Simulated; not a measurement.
# PrAs, r2SCAN +U: a self-consistent calculation at fixed positions

Program: an electronic-structure code (development build), plane waves with its own PAW datasets. The cell is a known structure type with other elements put in, at an estimated volume. It was generated, and needn't be a real material.

## Input

Lengths are in Å, energies in eV and positions fractional. Keys for the starting density, mixing and convergence are left out.

```yaml
crystal:
  lattice:
    - [0.0, 2.964091, 2.964091]
    - [2.964091, 0.0, 2.964091]
    - [2.964091, 2.964091, 0.0]
  atoms:
    - { symbol: Pr, position: [0.0, 0.0, 0.0] }
    - { symbol: As, position: [0.5, 0.5, 0.5] }
kpoints:
  mp_grid: { grid: [5, 5, 5], shift: [0.0, 0.0, 0.0] }
magnetization:
  spin_polarized: false
scf:
  occupations: { method: cold, width: 0.0124 }
hamiltonian:
  pseudopotentials: { kind: paw }
  xc: r2scan
  hubbard:
    projectors: atomic
    sites: [{ species: Pr, l: f, u: 5.33, j: 0.89 }]
basis:
  ecutwfc: 500
```

## Result

- Free energy: -11813.6710 eV per cell, -5906.8355 eV per atom (its zero depends on the PAW datasets)
- Energy extrapolated to zero smearing: -11813.6709 eV per cell
- Valence electrons: 28
- k-points at the start of the run: 10
- Spin: not polarised

Electrons near each atom are the smooth valence density's integral over a sphere (radii in Å: Pr 1.40, As 1.40). The spheres may overlap, only waves up to 11 Å⁻¹ are summed, and the values aren't ionic charges.

| Atom | Electrons |
|---|---|
| Pr 1 | 10.37 |
| As 2 | 14.34 |

Eigenvalues of the Hubbard occupation matrices (for one spin):

- Pr 1 4f: 0.01 0.01 0.01 0.03 0.03 0.03 0.99

Long-wave Fourier components of the smooth valence density, as its integral over the cell times exp(-iG·r), in electrons:

| h k l | d, Å | Re | Im |
|---|---|---|---|
| 0 0 1 | 3.423 | -4.44 | 0.00 |
| 0 1 0 | 3.423 | -4.44 | 0.00 |
| 1 0 0 | 3.423 | -4.44 | 0.00 |
| 1 1 1 | 3.423 | -4.44 | 0.00 |
| 0 1 1 | 2.964 | 15.5 | 0.00 |
| 1 0 1 | 2.964 | 15.5 | 0.00 |
| 1 1 0 | 2.964 | 15.5 | 0.00 |
| 0 1 -1 | 2.096 | 10.2 | 0.00 |
| 1 0 -1 | 2.096 | 10.2 | 0.00 |
| 1 1 2 | 2.096 | 10.2 | 0.00 |
| 1 2 1 | 2.096 | 10.2 | 0.00 |
| 1 -1 0 | 2.096 | 10.2 | 0.00 |
| 2 1 1 | 2.096 | 10.2 | 0.00 |
| 0 1 2 | 1.787 | -4.63 | 0.00 |

This state isn't known to be the ground state.
